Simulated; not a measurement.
# Zn3W, a composed functional: a self-consistent calculation at fixed positions

Program: an electronic-structure code (development build), plane waves with its own PAW datasets. The cell is a known structure type with other elements put in, at an estimated volume. It was generated, and needn't be a real material.

## Input

Lengths are in Å, energies in eV and positions fractional. Keys for the starting density, mixing and convergence are left out.

```yaml
crystal:
  lattice:
    - [3.885763, 0.0, 0.0]
    - [0.0, 3.885763, 0.0]
    - [0.0, 0.0, 3.885763]
  atoms:
    - { symbol: Zn, position: [0.0, 0.5, 0.5] }
    - { symbol: Zn, position: [0.5, 0.0, 0.5] }
    - { symbol: Zn, position: [0.5, 0.5, 0.0] }
    - { symbol: W, position: [0.0, 0.0, 0.0] }
kpoints:
  mp_grid: { grid: [5, 5, 5], shift: [0.5, 0.5, 0.5] }
magnetization:
  spin_polarized: false
scf:
  occupations: { method: fermi_dirac }
  lower_state_search: "off"
hamiltonian:
  pseudopotentials: { kind: paw }
  xc: { exchange: r2scan, correlation: pbe }
basis:
  ecutwfc: 500
```

## Result

- Free energy: -20369.8344 eV per cell, -5092.4586 eV per atom (its zero depends on the PAW datasets)
- Energy extrapolated to zero smearing: -20369.8160 eV per cell
- Valence electrons: 50
- k-points at the start of the run: 10
- Spin: not polarised

Electrons near each atom are the smooth valence density's integral over a sphere (radii in Å: Zn 1.40, W 1.40). The spheres may overlap, only waves up to 11 Å⁻¹ are summed, and the values aren't ionic charges.

| Atom | Electrons |
|---|---|
| Zn 1 | 11.58 |
| Zn 2 | 11.58 |
| Zn 3 | 11.58 |
| W 4 | 12.27 |

Long-wave Fourier components of the smooth valence density, as its integral over the cell times exp(-iG·r), in electrons:

| h k l | d, Å | Re | Im |
|---|---|---|---|
| 0 0 1 | 3.886 | -0.16 | 0.00 |
| 0 1 0 | 3.886 | -0.16 | 0.00 |
| 1 0 0 | 3.886 | -0.16 | 0.00 |
| 0 1 1 | 2.748 | -1.55 | 0.00 |
| 0 1 -1 | 2.748 | -1.55 | 0.00 |
| 1 0 1 | 2.748 | -1.55 | 0.00 |
| 1 0 -1 | 2.748 | -1.55 | 0.00 |
| 1 1 0 | 2.748 | -1.55 | 0.00 |
| 1 -1 0 | 2.748 | -1.55 | 0.00 |
| 1 1 1 | 2.243 | 25.7 | 0.00 |
| 1 1 -1 | 2.243 | 25.7 | 0.00 |
| 1 -1 1 | 2.243 | 25.7 | 0.00 |
| 1 -1 -1 | 2.243 | 25.7 | 0.00 |
| 0 0 2 | 1.943 | 22.2 | 0.00 |

This state isn't known to be the ground state.
